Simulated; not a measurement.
# Ga12Co4, PBE: a self-consistent calculation at fixed positions

Program: an electronic-structure code (development build), plane waves with its own PAW datasets. The cell is strained, with displaced atoms. It was generated, and needn't be a real material.

## Input

Lengths are in Å, energies in eV and positions fractional. Keys for the starting density, mixing and convergence are left out.

```yaml
crystal:
  lattice:
    - [6.107612, -0.029336, -0.008463]
    - [-0.029336, 6.164198, 0.050337]
    - [-0.008736, 0.051963, 6.284876]
  atoms:
    - { symbol: Ga, position: [0.145911, 0.179859, 0.234544] }
    - { symbol: Ga, position: [0.325232, 0.630973, 0.724959] }
    - { symbol: Ga, position: [0.85889, 0.835367, 0.251256] }
    - { symbol: Ga, position: [0.66597, 0.357082, 0.757044] }
    - { symbol: Ga, position: [0.656571, 0.334781, 0.23303] }
    - { symbol: Ga, position: [0.85883, 0.822198, 0.757279] }
    - { symbol: Ga, position: [0.364295, 0.669607, 0.225365] }
    - { symbol: Ga, position: [0.119234, 0.129207, 0.747932] }
    - { symbol: Co, position: [0.34453, 0.352435, 0.979059] }
    - { symbol: Co, position: [0.167062, 0.840645, 0.504907] }
    - { symbol: Co, position: [0.659302, 0.653643, 0.032518] }
    - { symbol: Co, position: [0.861661, 0.205626, 0.500836] }
    - { symbol: Ga, position: [0.009117, 0.493861, 0.985396] }
    - { symbol: Ga, position: [0.9803, 0.520544, 0.498063] }
    - { symbol: Ga, position: [0.506611, 0.001142, 0.495584] }
    - { symbol: Ga, position: [0.510283, 0.9924, 0.003012] }
kpoints:
  mp_grid: { grid: [3, 3, 3], shift: [0.5, 0.0, 0.0] }
magnetization:
  spin_polarized: false
scf:
  occupations: { method: fermi_dirac }
  lower_state_search: "off"
hamiltonian:
  pseudopotentials: { kind: paw }
  xc: pbe
basis:
  ecutwfc: 420
```

## Result

- Free energy: -65902.2233 eV per cell, -4118.8890 eV per atom (its zero depends on the PAW datasets)
- Energy extrapolated to zero smearing: -65902.1521 eV per cell
- Valence electrons: 224
- k-points at the start of the run: 14
- Spin: not polarised

Electrons near each atom are the smooth valence density's integral over a sphere (radii in Å: Ga 1.40, Co 1.39). The spheres may overlap, only waves up to 11 Å⁻¹ are summed, and the values aren't ionic charges.

| Atom | Electrons |
|---|---|
| Ga 1 | 12.23 |
| Ga 2 | 12.44 |
| Ga 3 | 12.29 |
| Ga 4 | 12.31 |
| Ga 5 | 12.33 |
| Ga 6 | 12.26 |
| Ga 7 | 12.38 |
| Ga 8 | 12.31 |
| Co 9 | 17.29 |
| Co 10 | 17.38 |
| Co 11 | 17.52 |
| Co 12 | 17.47 |
| Ga 13 | 12.39 |
| Ga 14 | 12.67 |
| Ga 15 | 12.11 |
| Ga 16 | 12.20 |

Long-wave Fourier components of the smooth valence density, as its integral over the cell times exp(-iG·r), in electrons:

| h k l | d, Å | Re | Im |
|---|---|---|---|
| 0 0 1 | 6.284 | 2.64 | -0.08 |
| 0 1 0 | 6.163 | -8.23 | 1.08 |
| 1 0 0 | 6.107 | 5.70 | 2.10 |
| 0 1 1 | 4.437 | -26.8 | -2.68 |
| 1 0 -1 | 4.386 | -37.6 | -5.11 |
| 1 0 1 | 4.374 | -28.6 | 7.23 |
| 0 1 -1 | 4.365 | -31.1 | 0.96 |
| 1 -1 0 | 4.359 | -1.66 | -1.27 |
| 1 1 0 | 4.318 | 3.88 | -6.26 |
| 1 -1 -1 | 3.605 | 39.0 | 4.68 |
| 1 1 1 | 3.575 | -40.6 | 9.82 |
| 1 -1 1 | 3.559 | 44.2 | 3.11 |
| 1 1 -1 | 3.543 | -29.4 | 1.16 |
| 0 0 2 | 3.142 | 14.3 | -8.61 |

This state isn't known to be the ground state.
